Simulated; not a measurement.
# Nd2Ba2Fe4O10, PBEsol +U: a self-consistent calculation at fixed positions

Program: an electronic-structure code (development build), plane waves with its own PAW datasets. The cell is a slab in vacuum. It was generated, and needn't be a real material.

## Input

Lengths are in Å, energies in eV and positions fractional. Keys for the starting density, mixing and convergence are left out.

```yaml
crystal:
  lattice:
    - [7.258946, 0.0, 0.0]
    - [-0.04648, 3.961304, 0.0]
    - [0.0, 0.0, 23.39722835]
  atoms:
    - { symbol: Nd, position: [0.497574, 0.084798, 0.45549411], spin: 3.0 }
    - { symbol: Nd, position: [0.508663, 0.153197, 0.62558761], spin: 3.0 }
    - { symbol: Ba, position: [0.996829, 0.029521, 0.45718073], spin: 0.0 }
    - { symbol: Ba, position: [0.031646, 0.176034, 0.63136525], spin: 0.0 }
    - { symbol: Fe, position: [0.286131, 0.51311, 0.36329089], spin: 4.0 }
    - { symbol: Fe, position: [0.268475, 0.572997, 0.54069974], spin: 4.0 }
    - { symbol: Fe, position: [0.749643, 0.48959, 0.3677646], spin: 4.0 }
    - { symbol: Fe, position: [0.73381, 0.62712, 0.5404348], spin: 4.0 }
    - { symbol: O, position: [0.005806, 0.431942, 0.37317513], spin: 0.0 }
    - { symbol: O, position: [0.023604, 0.63378, 0.53664249], spin: 0.0 }
    - { symbol: O, position: [0.321204, 0.519815, 0.45602572], spin: 0.0 }
    - { symbol: O, position: [0.322643, 0.657531, 0.63058947], spin: 0.0 }
    - { symbol: O, position: [0.711374, 0.57637, 0.45828032], spin: 0.0 }
    - { symbol: O, position: [0.714992, 0.669831, 0.63670911], spin: 0.0 }
    - { symbol: O, position: [0.289562, 0.000124, 0.36946075], spin: 0.0 }
    - { symbol: O, position: [0.326864, 0.145802, 0.5431985], spin: 0.0 }
    - { symbol: O, position: [0.680042, 0.044569, 0.36762174], spin: 0.0 }
    - { symbol: O, position: [0.69303, 0.156346, 0.54430762], spin: 0.0 }
kpoints:
  mp_grid: { grid: [3, 5, 1], shift: [0.0, 0.5, 0.0] }
magnetization:
  spin_polarized: true
scf:
  occupations: { method: fermi_dirac, width: 0.1453 }
hamiltonian:
  pseudopotentials: { kind: paw }
  xc: pbesol
  hubbard:
    projectors: all-electron-ortho-atomic
    sites:
      - { species: Fe, l: d, u_eff: 2.19 }
      - { species: Nd, l: f, u_eff: 2.45 }
efield:
  axis: 3
  dipole_correction: true
basis:
  ecutwfc: 420
```

## Result

- Free energy: -49602.2804 eV per cell, -2755.6822 eV per atom (its zero depends on the PAW datasets)
- Energy extrapolated to zero smearing: -49602.1414 eV per cell
- Valence electrons: 172
- k-points at the start of the run: 8
- Spin: collinear
- Total spin moment of the cell: about 4.8 μB

Electrons near each atom are the smooth valence density's integral over a sphere (radii in Å: Nd 1.40, Ba 1.40, Fe 1.40, O 0.95). The spheres may overlap, only waves up to 11 Å⁻¹ are summed, and the values aren't ionic charges. The spin moments are the program's own, from other spheres that don't overlap.

| Atom | Electrons | Spin moment, μB |
|---|---|---|
| Nd 1 | 11.66 | 2.81 |
| Nd 2 | 11.60 | 2.90 |
| Ba 3 | 7.45 | 0.00 |
| Ba 4 | 7.35 | 0.00 |
| Fe 5 | 15.38 | 3.23 |
| Fe 6 | 16.47 | -3.17 |
| Fe 7 | 15.68 | -3.36 |
| Fe 8 | 15.85 | 3.04 |
| O 9 | 5.59 | -0.20 |
| O 10 | 5.69 | -0.13 |
| O 11 | 5.68 | -0.07 |
| O 12 | 5.60 | -0.10 |
| O 13 | 5.66 | -0.06 |
| O 14 | 5.54 | 0.02 |
| O 15 | 5.60 | 0.12 |
| O 16 | 5.75 | -0.18 |
| O 17 | 5.60 | -0.25 |
| O 18 | 5.69 | 0.07 |

Long-wave Fourier components of the smooth valence density, as the integral over the cell of the density times exp(-iG·r), in electrons:

| h k l | d, Å | Re | Im |
|---|---|---|---|
| 0 0 1 | 23.397 | -140 | -7.99 |
| 0 0 2 | 11.699 | 64.9 | 8.24 |
| 0 0 3 | 7.799 | 6.77 | 1.87 |
| 1 0 0 | 7.258 | -19.4 | -0.78 |
| 1 0 1 | 6.933 | 15.7 | -2.53 |
| 1 0 -1 | 6.933 | 16.0 | 3.45 |
| 1 0 2 | 6.168 | -7.93 | 4.04 |
| 1 0 -2 | 6.168 | -7.07 | -3.62 |
| 0 0 4 | 5.849 | -36.8 | -17.7 |
| 1 0 3 | 5.313 | 0.75 | -2.13 |
| 1 0 -3 | 5.313 | -2.59 | 0.89 |
| 0 0 5 | 4.679 | 20.2 | 30.3 |
| 1 0 4 | 4.554 | 2.64 | -2.80 |
| 1 0 -4 | 4.554 | 7.53 | 3.66 |

This state isn't known to be the ground state. An open f shell has many self-consistent states, and a run often ends in a higher one.
